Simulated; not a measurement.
# Ba2YO6S, a composed functional: a self-consistent calculation at fixed positions

Program: an electronic-structure code (development build), plane waves with its own PAW datasets. The cell is a known structure type with other elements put in, then strained and with its atoms displaced. It was generated, and needn't be a real material.

## Input

Lengths are in Å, energies in eV and positions fractional. Keys for the starting density, mixing and convergence are left out.

```yaml
crystal:
  lattice:
    - [0.032799, 4.195981, 4.218587]
    - [4.198767, -0.025078, 4.276465]
    - [4.157637, 4.212727, 0.016052]
  atoms:
    - { symbol: Ba, position: [0.248455, 0.237865, 0.245104] }
    - { symbol: Ba, position: [0.746683, 0.770861, 0.745358] }
    - { symbol: "Y", position: [0.495732, 0.484725, 0.524921] }
    - { symbol: O, position: [0.76402, 0.248361, 0.244853] }
    - { symbol: O, position: [0.229162, 0.727046, 0.282438] }
    - { symbol: O, position: [0.223752, 0.765193, 0.746519] }
    - { symbol: O, position: [0.752444, 0.255156, 0.745132] }
    - { symbol: O, position: [0.257023, 0.257907, 0.725705] }
    - { symbol: O, position: [0.730363, 0.761505, 0.262728] }
    - { symbol: S, position: [0.992532, 0.024744, 0.988121] }
kpoints:
  mp_grid: { grid: [2, 2, 2], shift: [0, 0, 0] }
magnetization:
  spin_polarized: false
scf:
  occupations: { method: fermi_dirac, width: 0.0143 }
hamiltonian:
  pseudopotentials: { kind: paw }
  xc: { exchange: pbe, correlation: pbe, exx: { coeff: 0.345 } }
basis:
  ecutwfc: 420
```

## Result

The hybrid ran on the mesh above. Its free energy and density were then corrected to a 4×4×4 mesh, by adding the change that a PBE run showed between the two meshes.

- Free energy: -20069.8566 eV per cell, -2006.9857 eV per atom (its zero depends on the PAW datasets)
- Valence electrons: 73
- k-points at the start of the run: 8
- Spin: not polarised

Electrons near each atom are the smooth valence density's integral over a sphere (radii in Å: Ba 1.40, Y 1.40, O 0.95, S 1.32). The spheres may overlap, only waves up to 11 Å⁻¹ are summed, and the values aren't ionic charges.

| Atom | Electrons |
|---|---|
| Ba 1 | 7.33 |
| Ba 2 | 7.33 |
| Y 3 | 9.66 |
| O 4 | 5.64 |
| O 5 | 5.59 |
| O 6 | 5.64 |
| O 7 | 5.67 |
| O 8 | 5.67 |
| O 9 | 5.59 |
| S 10 | 4.92 |

Long-wave Fourier components of the smooth valence density, as its integral over the cell times exp(-iG·r), in electrons:

| h k l | d, Å | Re | Im |
|---|---|---|---|
| 0 1 0 | 4.904 | -2.87 | -1.33 |
| 1 1 1 | 4.865 | -4.91 | 0.12 |
| 0 0 1 | 4.840 | -6.32 | 1.48 |
| 1 0 0 | 4.815 | -2.67 | 0.00 |
| 1 1 0 | 4.239 | 10.0 | 2.03 |
| 1 0 1 | 4.217 | 10.1 | 0.79 |
| 0 1 1 | 4.161 | 10.2 | -1.15 |
| 0 1 -1 | 3.004 | 5.31 | -0.57 |
| 1 2 1 | 2.996 | 4.93 | 1.20 |
| 2 1 1 | 2.975 | 4.98 | -0.51 |
| 1 -1 0 | 2.965 | 5.03 | 0.49 |
| 1 1 2 | 2.959 | 4.82 | -0.07 |
| 1 0 -1 | 2.944 | 4.85 | 1.93 |
| 1 2 0 | 2.571 | -5.26 | -1.69 |

This state isn't known to be the ground state.
